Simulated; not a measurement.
# Cd2Br6Cs2, PBE: a self-consistent calculation at fixed positions

Program: an electronic-structure code (development build), plane waves with its own PAW datasets. The cell is strained, with displaced atoms. It was generated, and needn't be a real material.

## Input

Lengths are in Å, energies in eV and positions fractional. Keys for the starting density, mixing and convergence are left out.

```yaml
crystal:
  lattice:
    - [3.543309, 5.981054, 0.044032]
    - [-3.551901, 5.986014, 0.042982]
    - [0.000903, 0.043176, 6.076857]
  atoms:
    - { symbol: Cd, position: [0.990932, 0.018467, 0.992219] }
    - { symbol: Cd, position: [0.010488, 0.003045, 0.497111] }
    - { symbol: Br, position: [0.1942, 0.606049, 0.249458] }
    - { symbol: Br, position: [0.370796, 0.807873, 0.741176] }
    - { symbol: Br, position: [0.188604, 0.186813, 0.267104] }
    - { symbol: Br, position: [0.814514, 0.404068, 0.75593] }
    - { symbol: Br, position: [0.624976, 0.18331, 0.267501] }
    - { symbol: Br, position: [0.77794, 0.82624, 0.760556] }
    - { symbol: Cs, position: [0.654252, 0.658424, 0.280997] }
    - { symbol: Cs, position: [0.330057, 0.32002, 0.746916] }
kpoints:
  mp_grid: { grid: [3, 3, 3], shift: [0.0, 0.0, 0.0] }
magnetization:
  spin_polarized: false
scf:
  occupations: { method: fermi_dirac }
  lower_state_search: "off"
hamiltonian:
  pseudopotentials: { kind: paw }
  xc: pbe
basis:
  ecutwfc: 420
```

## Result

- Free energy: -44558.2265 eV per cell, -4455.8227 eV per atom (its zero depends on the PAW datasets)
- Energy extrapolated to zero smearing: -44558.2264 eV per cell
- Valence electrons: 100
- k-points at the start of the run: 14
- Spin: not polarised

Electrons near each atom are the smooth valence density's integral over a sphere (radii in Å: Cd 1.40, Br 1.40, Cs 1.40). The spheres may overlap, only waves up to 11 Å⁻¹ are summed, and the values aren't ionic charges.

| Atom | Electrons |
|---|---|
| Cd 1 | 18.64 |
| Cd 2 | 18.71 |
| Br 3 | 6.14 |
| Br 4 | 6.18 |
| Br 5 | 6.20 |
| Br 6 | 6.17 |
| Br 7 | 6.16 |
| Br 8 | 6.16 |
| Cs 9 | 6.74 |
| Cs 10 | 6.74 |

Long-wave Fourier components of the smooth valence density, as its integral over the cell times exp(-iG·r), in electrons:

| h k l | d, Å | Re | Im |
|---|---|---|---|
| 0 1 0 | 6.107 | 29.0 | -2.59 |
| 1 0 0 | 6.099 | 28.0 | -0.37 |
| 0 0 1 | 6.076 | -2.38 | 0.70 |
| 1 1 0 | 5.983 | 27.9 | -3.77 |
| 0 1 1 | 4.323 | -2.36 | -0.40 |
| 1 0 1 | 4.321 | -1.10 | 2.26 |
| 1 1 1 | 4.294 | 2.76 | 0.22 |
| 0 1 -1 | 4.292 | 2.23 | -2.44 |
| 1 0 -1 | 4.288 | 3.22 | 1.71 |
| 1 1 -1 | 4.233 | -2.17 | 2.53 |
| 1 -1 0 | 3.548 | 31.1 | 2.87 |
| 1 2 0 | 3.479 | 31.3 | -1.82 |
| 2 1 0 | 3.475 | 30.9 | -3.03 |
| 1 -1 1 | 3.064 | -0.44 | 3.39 |

This state isn't known to be the ground state.
